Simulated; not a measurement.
# La2O2I2, PBEsol with spin-orbit coupling: a self-consistent calculation at fixed positions

Program: an electronic-structure code (development build), plane waves with its own PAW datasets. The cell matches entry 9009171 of the Crystallography Open Database, at 1.013 times its volume per atom.

## Input

Lengths are in Å, energies in eV and positions fractional. Keys for the starting density, mixing and convergence are left out.

```yaml
crystal:
  lattice:
    - [4.162142, 0.0, 0.0]
    - [0.0, 4.162142, 0.0]
    - [0.0, 0.0, 9.165953]
  atoms:
    - { symbol: La, position: [0.0, 0.5, 0.135] }
    - { symbol: La, position: [0.5, 0.0, 0.865] }
    - { symbol: O, position: [0.0, 0.0, 0.0] }
    - { symbol: O, position: [0.5, 0.5, 0.0] }
    - { symbol: I, position: [0.0, 0.5, 0.66] }
    - { symbol: I, position: [0.5, 0.0, 0.34] }
kpoints:
  mp_grid: { grid: [4, 4, 2], shift: [0.0, 0.0, 0.0] }
magnetization:
  noncollinear: true
  spin_orbit: true
scf:
  occupations: { method: methfessel_paxton, width: 0.0839 }
hamiltonian:
  pseudopotentials: { kind: paw_fr }
  xc: pbesol
basis:
  ecutwfc: 420
```

## Result

- Free energy: -28336.9300 eV per cell, -4722.8217 eV per atom (its zero depends on the PAW datasets)
- Energy extrapolated to zero smearing: -28336.9300 eV per cell
- Valence electrons: 68
- k-points at the start of the run: 12
- Spin: spinor wavefunctions, with every site's spin moment under 0.01 μB

Electrons near each atom are the smooth valence density's integral over a sphere (radii in Å: La 1.40, O 0.95, I 1.40). The spheres may overlap, only waves up to 11 Å⁻¹ are summed, and the values aren't ionic charges.

| Atom | Electrons |
|---|---|
| La 1 | 8.20 |
| La 2 | 8.20 |
| O 3 | 5.65 |
| O 4 | 5.65 |
| I 5 | 15.12 |
| I 6 | 15.12 |

Long-wave Fourier components of the smooth valence density, as its integral over the cell times exp(-iG·r), in electrons:

| h k l | d, Å | Re | Im |
|---|---|---|---|
| 0 0 1 | 9.166 | 7.37 | 0.00 |
| 0 0 2 | 4.583 | -2.11 | 0.00 |
| 0 1 1 | 3.790 | 0.00 | -12.1 |
| 0 1 -1 | 3.790 | 0.00 | 12.1 |
| 1 0 1 | 3.790 | 0.00 | 12.1 |
| 1 0 -1 | 3.790 | 0.00 | -12.1 |
| 0 1 2 | 3.081 | 0.00 | 27.1 |
| 0 1 -2 | 3.081 | 0.00 | -27.1 |
| 1 0 2 | 3.081 | 0.00 | -27.1 |
| 1 0 -2 | 3.081 | 0.00 | 27.1 |
| 0 0 3 | 3.055 | 22.6 | 0.00 |
| 1 1 0 | 2.943 | -18.6 | 0.00 |
| 1 -1 0 | 2.943 | -18.6 | 0.00 |
| 1 1 1 | 2.802 | 14.1 | 0.00 |

This state isn't known to be the ground state.
